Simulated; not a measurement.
# Zn2CuAs2O8, PBE +U: a self-consistent calculation at fixed positions

Program: an electronic-structure code (development build), plane waves with its own PAW datasets. The cell is strained, with displaced atoms. It was generated, and needn't be a real material.

## Input

Lengths are in Å, energies in eV and positions fractional. Keys for the starting density, mixing and convergence are left out.

```yaml
crystal:
  lattice:
    - [5.219975, 0.002141, -0.043144]
    - [0.485716, 6.757397, -0.040631]
    - [-2.119476, -1.794058, 4.665838]
  atoms:
    - { symbol: Zn, position: [0.233757, 0.185117, 0.742929] }
    - { symbol: Zn, position: [0.775344, 0.817478, 0.259434] }
    - { symbol: Cu, position: [0.507684, 0.495388, 0.500237] }
    - { symbol: As, position: [0.861278, 0.277566, 0.134298] }
    - { symbol: As, position: [0.145037, 0.723555, 0.868762] }
    - { symbol: O, position: [0.182156, 0.338757, 0.122289] }
    - { symbol: O, position: [0.819395, 0.653142, 0.876896] }
    - { symbol: O, position: [0.899428, 0.116355, 0.335321] }
    - { symbol: O, position: [0.103932, 0.886207, 0.661829] }
    - { symbol: O, position: [0.649648, 0.164546, 0.755557] }
    - { symbol: O, position: [0.358616, 0.835728, 0.247818] }
    - { symbol: O, position: [0.749677, 0.526449, 0.275913] }
    - { symbol: O, position: [0.246127, 0.473713, 0.718813] }
kpoints:
  mp_grid: { grid: [4, 3, 4], shift: [0.5, 0.5, 0.5] }
magnetization:
  spin_polarized: true
scf:
  occupations: { method: fermi_dirac }
hamiltonian:
  pseudopotentials: { kind: paw }
  xc: pbe
  hubbard:
    projectors: all-electron-ortho-atomic
    sites: [{ species: Cu, l: d, u_eff: 5.5 }]
basis:
  ecutwfc: 420
```

## Result

- Free energy: -27508.5165 eV per cell, -2116.0397 eV per atom (its zero depends on the PAW datasets)
- Energy extrapolated to zero smearing: -27508.5155 eV per cell
- Valence electrons: 121
- k-points at the start of the run: 24
- Spin: collinear
- Total spin moment of the cell: about 1.0 μB

Electrons near each atom are the smooth valence density's integral over a sphere (radii in Å: Zn 1.40, Cu 1.40, As 1.40, O 0.95). The spheres may overlap, only waves up to 11 Å⁻¹ are summed, and the values aren't ionic charges. The spin moments are the program's own, from other spheres that don't overlap.

| Atom | Electrons | Spin moment, μB |
|---|---|---|
| Zn 1 | 11.46 | 0.00 |
| Zn 2 | 11.46 | 0.01 |
| Cu 3 | 18.33 | 0.64 |
| As 4 | 15.78 | 0.00 |
| As 5 | 15.63 | 0.00 |
| O 6 | 5.71 | 0.07 |
| O 7 | 5.69 | 0.07 |
| O 8 | 5.73 | 0.00 |
| O 9 | 5.70 | 0.00 |
| O 10 | 5.61 | 0.01 |
| O 11 | 5.60 | 0.01 |
| O 12 | 5.74 | 0.07 |
| O 13 | 5.74 | 0.07 |

Eigenvalues of the Hubbard occupation matrices (spin up; spin down):

- Cu 3 3d: 0.99 0.99 1.00 1.00 1.00; 0.39 0.99 1.00 1.00 1.00

Long-wave Fourier components of the smooth valence density, as its integral over the cell times exp(-iG·r), in electrons:

| h k l | d, Å | Re | Im |
|---|---|---|---|
| 0 1 0 | 6.291 | -16.4 | -0.79 |
| 1 0 0 | 4.773 | 7.88 | 0.49 |
| 0 0 1 | 4.638 | -0.92 | -0.18 |
| 0 1 -1 | 4.626 | 7.67 | 0.52 |
| 1 0 -1 | 4.292 | -8.74 | -0.29 |
| 1 1 -1 | 4.078 | 4.84 | 0.01 |
| 1 -1 0 | 3.967 | 13.1 | -1.16 |
| 1 1 0 | 3.657 | 16.3 | -0.56 |
| 0 1 1 | 3.215 | 6.41 | 0.08 |
| 0 2 -1 | 3.202 | -52.8 | -1.50 |
| 1 -1 -1 | 3.179 | -42.8 | 1.49 |
| 0 2 0 | 3.146 | -13.9 | 0.96 |
| 1 2 -1 | 2.929 | 15.7 | -0.25 |
| 1 -1 1 | 2.873 | -7.60 | 0.63 |

This state isn't known to be the ground state.
